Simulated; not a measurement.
# HSiGaCa, a composed functional: a self-consistent calculation at fixed positions

Program: an electronic-structure code (development build), plane waves with its own PAW datasets. The cell matches entry 4124017 of the Crystallography Open Database, at 1.014 times its volume per atom.

## Input

Lengths are in Å, energies in eV and positions fractional. Keys for the starting density, mixing and convergence are left out.

```yaml
crystal:
  lattice:
    - [4.109718, 0.0, 0.0]
    - [-2.054859, 3.559123, 0.0]
    - [0.0, 0.0, 4.784474]
  atoms:
    - { symbol: H, position: [0.6667, 0.3333, 0.925] }
    - { symbol: Si, position: [0.3333, 0.6667, 0.4337] }
    - { symbol: Ga, position: [0.6667, 0.3333, 0.5568] }
    - { symbol: Ca, position: [0.0, 0.0, 0.0] }
kpoints:
  mp_grid: { grid: [5, 5, 4], shift: [0.0, 0.0, 0.5] }
magnetization:
  spin_polarized: false
scf:
  occupations: { method: fermi_dirac }
  lower_state_search: "off"
hamiltonian:
  pseudopotentials: { kind: paw }
  xc: { exchange: { rpw86: 0.49, b88: 0.51 }, correlation: pbe }
basis:
  ecutwfc: 420
```

## Result

- Free energy: -6291.8971 eV per cell, -1572.9743 eV per atom (its zero depends on the PAW datasets)
- Energy extrapolated to zero smearing: -6291.8958 eV per cell
- Valence electrons: 28
- k-points at the start of the run: 30
- Spin: not polarised

Electrons near each atom are the smooth valence density's integral over a sphere (radii in Å: H 0.66, Si 1.40, Ga 1.40, Ca 1.40). The spheres may overlap, only waves up to 11 Å⁻¹ are summed, and the values aren't ionic charges.

| Atom | Electrons |
|---|---|
| H 1 | 0.68 |
| Si 2 | 3.38 |
| Ga 3 | 12.25 |
| Ca 4 | 8.43 |

Long-wave Fourier components of the smooth valence density, as its integral over the cell times exp(-iG·r), in electrons:

| h k l | d, Å | Re | Im |
|---|---|---|---|
| 0 0 1 | 4.785 | -4.27 | 3.21 |
| 0 1 0 | 3.559 | 0.11 | -7.78 |
| 1 0 0 | 3.559 | 0.11 | 7.78 |
| 1 -1 0 | 3.559 | 0.10 | -7.77 |
| 0 1 1 | 2.856 | 12.9 | 4.41 |
| 0 1 -1 | 2.856 | 6.31 | 7.40 |
| 1 0 1 | 2.856 | 6.31 | -7.40 |
| 1 0 -1 | 2.856 | 12.9 | -4.41 |
| 1 -1 1 | 2.856 | 12.9 | 4.40 |
| 1 -1 -1 | 2.856 | 6.32 | 7.40 |
| 0 0 2 | 2.392 | 11.2 | -4.44 |
| 1 1 0 | 2.055 | 11.3 | 0.00 |
| 1 -2 0 | 2.055 | 11.3 | 0.00 |
| 2 -1 0 | 2.055 | 11.3 | 0.00 |

This state isn't known to be the ground state.
